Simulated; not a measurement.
# K2Fe4S6, r2SCAN: a self-consistent calculation at fixed positions

Program: an electronic-structure code (development build), plane waves with its own PAW datasets. The cell matches entry 9013453 of the Crystallography Open Database, at 0.999 times its volume per atom.

## Input

Lengths are in Å, energies in eV and positions fractional. Keys for the starting density, mixing and convergence are left out.

```yaml
crystal:
  lattice:
    - [4.51912705, 5.51292015, 0.0]
    - [4.51912705, -5.51292015, 0.0]
    - [0.0, 0.0, -5.41576505]
  atoms:
    - { symbol: K, position: [0.6744, 0.3256, 0.75] }
    - { symbol: K, position: [0.3256, 0.6744, 0.25] }
    - { symbol: Fe, position: [0.8488, 0.8488, 0.0] }
    - { symbol: Fe, position: [0.1512, 0.1512, 0.5] }
    - { symbol: Fe, position: [0.1512, 0.1512, 0.0] }
    - { symbol: Fe, position: [0.8488, 0.8488, 0.5] }
    - { symbol: S, position: [0.1159, 0.8841, 0.75] }
    - { symbol: S, position: [0.8841, 0.1159, 0.25] }
    - { symbol: S, position: [0.6007, 0.8303, 0.75] }
    - { symbol: S, position: [0.3993, 0.1697, 0.25] }
    - { symbol: S, position: [0.8303, 0.6007, 0.25] }
    - { symbol: S, position: [0.1697, 0.3993, 0.75] }
kpoints:
  mp_grid: { grid: [3, 3, 4], shift: [0.0, 0.0, 0.0] }
magnetization:
  spin_polarized: false
scf:
  occupations: { method: fermi_dirac }
  lower_state_search: "off"
hamiltonian:
  pseudopotentials: { kind: paw }
  xc: r2scan
basis:
  ecutwfc: 500
```

## Result

- Free energy: -26469.3539 eV per cell, -2205.7795 eV per atom (its zero depends on the PAW datasets)
- Energy extrapolated to zero smearing: -26469.2021 eV per cell
- Valence electrons: 118
- k-points at the start of the run: 12
- Spin: not polarised

Electrons near each atom are the smooth valence density's integral over a sphere (radii in Å: K 1.40, Fe 1.40, S 1.32). The spheres may overlap, only waves up to 11 Å⁻¹ are summed, and the values aren't ionic charges.

| Atom | Electrons |
|---|---|
| K 1 | 7.79 |
| K 2 | 7.79 |
| Fe 3 | 16.00 |
| Fe 4 | 16.00 |
| Fe 5 | 16.00 |
| Fe 6 | 16.00 |
| S 7 | 5.44 |
| S 8 | 5.44 |
| S 9 | 5.35 |
| S 10 | 5.35 |
| S 11 | 5.35 |
| S 12 | 5.35 |

Long-wave Fourier components of the smooth valence density, as its integral over the cell times exp(-iG·r), in electrons:

| h k l | d, Å | Re | Im |
|---|---|---|---|
| 0 1 0 | 6.990 | 31.8 | 0.00 |
| 1 0 0 | 6.990 | 31.8 | 0.00 |
| 1 -1 0 | 5.513 | 52.2 | 0.00 |
| 1 1 0 | 4.519 | -11.4 | 0.00 |
| 0 1 1 | 4.281 | 3.86 | 0.00 |
| 0 1 -1 | 4.281 | -3.86 | 0.00 |
| 1 0 1 | 4.281 | -3.86 | 0.00 |
| 1 0 -1 | 4.281 | 3.86 | 0.00 |
| 1 -1 1 | 3.863 | 2.48 | 0.00 |
| 1 -1 -1 | 3.863 | -2.48 | 0.00 |
| 0 2 0 | 3.495 | -23.3 | 0.00 |
| 2 0 0 | 3.495 | -23.3 | 0.00 |
| 1 -2 0 | 3.405 | 37.2 | 0.00 |
| 2 -1 0 | 3.405 | 37.2 | 0.00 |

This state isn't known to be the ground state.
